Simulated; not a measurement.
# Li2Mn2Br2O8, a composed functional: a self-consistent calculation at fixed positions

Program: an electronic-structure code (development build), plane waves with its own PAW datasets. The cell is a known structure type with other elements put in, at an estimated volume. It was generated, and needn't be a real material.

## Input

Lengths are in Å, energies in eV and positions fractional. Keys for the starting density, mixing and convergence are left out.

```yaml
crystal:
  lattice:
    - [3.13515067, 4.75483325, 0.0]
    - [3.13515067, -4.75483325, 0.0]
    - [0.0, 0.0, -6.92180807]
  atoms:
    - { symbol: Li, position: [0.6637, 0.3363, 0.75] }
    - { symbol: Li, position: [0.3363, 0.6637, 0.25] }
    - { symbol: Mn, position: [0.0, 0.0, 0.0] }
    - { symbol: Mn, position: [0.0, 0.0, 0.5] }
    - { symbol: Br, position: [0.35663, 0.64337, 0.75] }
    - { symbol: Br, position: [0.64337, 0.35663, 0.25] }
    - { symbol: O, position: [0.72025, 0.76075, 0.75] }
    - { symbol: O, position: [0.27975, 0.23925, 0.25] }
    - { symbol: O, position: [0.76075, 0.72025, 0.25] }
    - { symbol: O, position: [0.23925, 0.27975, 0.75] }
    - { symbol: O, position: [0.246, 0.754, 0.96772] }
    - { symbol: O, position: [0.754, 0.246, 0.46772] }
    - { symbol: O, position: [0.754, 0.246, 0.03228] }
    - { symbol: O, position: [0.246, 0.754, 0.53228] }
kpoints:
  mp_grid: { grid: [4, 4, 3], shift: [0.5, 0.5, 0.5] }
magnetization:
  spin_polarized: false
scf:
  occupations: { method: fermi_dirac, width: 0.0289 }
  lower_state_search: "off"
hamiltonian:
  pseudopotentials: { kind: paw }
  xc:
    exchange: { pbe: { weight: 1.0, kappa: 1.039, mu: 0.27 } }
    correlation: { pbe: { weight: 1.0, beta: 0.0879 } }
basis:
  ecutwfc: 420
```

## Result

- Free energy: -18409.8207 eV per cell, -1314.9872 eV per atom (its zero depends on the PAW datasets)
- Energy extrapolated to zero smearing: -18409.7842 eV per cell
- Valence electrons: 98
- k-points at the start of the run: 12
- Spin: not polarised

Electrons near each atom are the smooth valence density's integral over a sphere (radii in Å: Li 1.40, Mn 1.40, Br 1.40, O 0.95). The spheres may overlap, only waves up to 11 Å⁻¹ are summed, and the values aren't ionic charges.

| Atom | Electrons |
|---|---|
| Li 1 | 2.65 |
| Li 2 | 2.65 |
| Mn 3 | 13.74 |
| Mn 4 | 13.74 |
| Br 5 | 6.90 |
| Br 6 | 6.90 |
| O 7 | 5.56 |
| O 8 | 5.56 |
| O 9 | 5.56 |
| O 10 | 5.56 |
| O 11 | 5.58 |
| O 12 | 5.58 |
| O 13 | 5.58 |
| O 14 | 5.58 |

Long-wave Fourier components of the smooth valence density, as its integral over the cell times exp(-iG·r), in electrons:

| h k l | d, Å | Re | Im |
|---|---|---|---|
| 0 1 0 | 5.235 | 16.7 | 0.00 |
| 1 0 0 | 5.235 | 16.7 | 0.00 |
| 1 -1 0 | 4.755 | 20.3 | 0.00 |
| 0 1 1 | 4.175 | -6.91 | 0.00 |
| 0 1 -1 | 4.175 | 6.91 | 0.00 |
| 1 0 1 | 4.175 | 6.91 | 0.00 |
| 1 0 -1 | 4.175 | -6.91 | 0.00 |
| 1 -1 1 | 3.919 | -8.40 | 0.00 |
| 1 -1 -1 | 3.919 | 8.40 | 0.00 |
| 0 0 2 | 3.461 | 10.6 | 0.00 |
| 1 1 0 | 3.135 | 30.1 | 0.00 |
| 0 1 2 | 2.887 | 26.4 | 0.00 |
| 0 1 -2 | 2.887 | 26.4 | 0.00 |
| 1 0 2 | 2.887 | 26.4 | 0.00 |

This state isn't known to be the ground state.
